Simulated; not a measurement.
# Ge4Cu2Fe4, PBE: a self-consistent calculation at fixed positions

Program: an electronic-structure code (development build), plane waves with its own PAW datasets. The cell is a slab in vacuum. It was generated, and needn't be a real material.

## Input

Lengths are in Å, energies in eV and positions fractional. Keys for the starting density, mixing and convergence are left out.

```yaml
crystal:
  lattice:
    - [3.803947, 0.0, 0.0]
    - [0.079819, 6.685175, 0.0]
    - [0.0, 0.0, 14.986002]
  atoms:
    - { symbol: Ge, position: [0.497898, 0.799081, 0.283196] }
    - { symbol: Ge, position: [0.535576, 0.171472, 0.129968] }
    - { symbol: Cu, position: [0.034736, 0.975848, 0.212778] }
    - { symbol: Cu, position: [0.063531, 0.966143, 0.053141] }
    - { symbol: Fe, position: [0.50969, 0.170708, 0.268288] }
    - { symbol: Fe, position: [0.532226, 0.841453, 0.136247] }
    - { symbol: Fe, position: [0.540938, 0.510706, 0.191046] }
    - { symbol: Fe, position: [0.532455, 0.550088, 0.04319] }
    - { symbol: Ge, position: [0.056615, 0.332399, 0.285638] }
    - { symbol: Ge, position: [0.956184, 0.629241, 0.106096] }
kpoints:
  mp_grid: { grid: [5, 3, 1], shift: [0.5, 0.0, 0.0] }
magnetization:
  spin_polarized: false
scf:
  occupations: { method: fermi_dirac }
  lower_state_search: "off"
hamiltonian:
  pseudopotentials: { kind: paw }
  xc: pbe
basis:
  ecutwfc: 420
```

## Result

- Free energy: -48343.5865 eV per cell, -4834.3587 eV per atom (its zero depends on the PAW datasets)
- Energy extrapolated to zero smearing: -48343.4044 eV per cell
- Valence electrons: 158
- k-points at the start of the run: 8
- Spin: not polarised

Electrons near each atom are the smooth valence density's integral over a sphere (radii in Å: Ge 1.40, Cu 1.40, Fe 1.40). The spheres may overlap, only waves up to 11 Å⁻¹ are summed, and the values aren't ionic charges.

| Atom | Electrons |
|---|---|
| Ge 1 | 13.16 |
| Ge 2 | 13.58 |
| Cu 3 | 19.15 |
| Cu 4 | 18.63 |
| Fe 5 | 16.59 |
| Fe 6 | 16.74 |
| Fe 7 | 16.31 |
| Fe 8 | 16.16 |
| Ge 9 | 13.28 |
| Ge 10 | 14.08 |

Long-wave Fourier components of the smooth valence density, as its integral over the cell times exp(-iG·r), in electrons:

| h k l | d, Å | Re | Im |
|---|---|---|---|
| 0 0 1 | 14.986 | 65.7 | -116 |
| 0 0 2 | 7.493 | -38.3 | -63.6 |
| 0 1 0 | 6.685 | 16.3 | 10.6 |
| 0 1 1 | 6.105 | 5.10 | 3.06 |
| 0 1 -1 | 6.105 | 2.87 | 32.8 |
| 0 0 3 | 4.995 | -11.7 | 0.66 |
| 0 1 2 | 4.988 | 7.74 | 9.30 |
| 0 1 -2 | 4.988 | -29.5 | 21.9 |
| 0 1 3 | 4.002 | 15.8 | -0.23 |
| 0 1 -3 | 4.002 | -25.4 | -12.9 |
| 1 0 0 | 3.804 | -21.2 | 1.13 |
| 0 0 4 | 3.747 | 13.0 | -23.5 |
| 1 0 1 | 3.687 | -3.98 | 22.7 |
| 1 0 -1 | 3.687 | -5.71 | -15.6 |

This state isn't known to be the ground state.
